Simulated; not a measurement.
# Ru2As2, PBE +U: a self-consistent calculation at fixed positions

Program: an electronic-structure code (development build), plane waves with its own PAW datasets. The cell is a known structure type with other elements put in, at an estimated volume. It was generated, and needn't be a real material.

## Input

Lengths are in Å, energies in eV and positions fractional. Keys for the starting density, mixing and convergence are left out.

```yaml
crystal:
  lattice:
    - [5.30280029, 2.65140014, 2.65140014]
    - [2.65140014, 5.30280029, 2.65140014]
    - [2.65140014, 2.65140014, 5.30280029]
  atoms:
    - { symbol: Ru, position: [0.0, 0.0, 0.0], spin: 5.0 }
    - { symbol: Ru, position: [0.5, 0.5, 0.5], spin: 5.0 }
    - { symbol: As, position: [0.25, 0.25, 0.25] }
    - { symbol: As, position: [0.75, 0.75, 0.75] }
kpoints:
  mp_grid: { grid: [6, 6, 6], shift: [0.0, 0.0, 0.0] }
magnetization:
  spin_polarized: true
scf:
  occupations: { method: fermi_dirac }
hamiltonian:
  pseudopotentials: { kind: paw }
  xc: pbe
  hubbard:
    projectors: all-electron-ortho-atomic
    sites: [{ species: Ru, l: d, u_eff: 1.88 }]
basis:
  ecutwfc: 420
```

## Result

- Free energy: -21464.6126 eV per cell, -5366.1531 eV per atom (its zero depends on the PAW datasets)
- Energy extrapolated to zero smearing: -21464.5588 eV per cell
- Valence electrons: 62
- k-points at the start of the run: 112 (the crystal's symmetry wasn't imposed)
- Spin: collinear
- Total spin moment of the cell: about 1.6 μB

Electrons near each atom are the smooth valence density's integral over a sphere (radii in Å: Ru 1.40, As 1.40). The spheres may overlap, only waves up to 11 Å⁻¹ are summed, and the values aren't ionic charges. The spin moments are the program's own, from other spheres that don't overlap.

| Atom | Electrons | Spin moment, μB |
|---|---|---|
| Ru 1 | 14.98 | 0.67 |
| Ru 2 | 14.98 | 0.67 |
| As 3 | 14.07 | 0.02 |
| As 4 | 14.07 | 0.02 |

Long-wave Fourier components of the smooth valence density, as its integral over the cell times exp(-iG·r), in electrons:

| h k l | d, Å | Re | Im |
|---|---|---|---|
| 0 1 1 | 3.062 | -0.55 | 0.00 |
| 1 0 1 | 3.062 | -0.55 | 0.00 |
| 1 1 0 | 3.062 | -0.55 | 0.00 |
| 2 2 2 | 3.062 | -0.55 | 0.00 |
| 1 2 1 | 2.651 | 35.3 | 0.00 |
| 2 1 1 | 2.651 | 35.1 | 0.00 |
| 1 1 2 | 2.651 | 35.3 | 0.00 |
| 0 1 -1 | 1.875 | 23.8 | 0.00 |
| 1 0 -1 | 1.875 | 23.7 | 0.00 |
| 1 -1 0 | 1.875 | 23.7 | 0.00 |
| 3 3 2 | 1.875 | 23.7 | 0.00 |
| 2 3 3 | 1.875 | 23.8 | 0.00 |
| 3 2 3 | 1.875 | 23.7 | 0.00 |
| 0 2 0 | 1.599 | -3.64 | 0.00 |

This state isn't known to be the ground state.
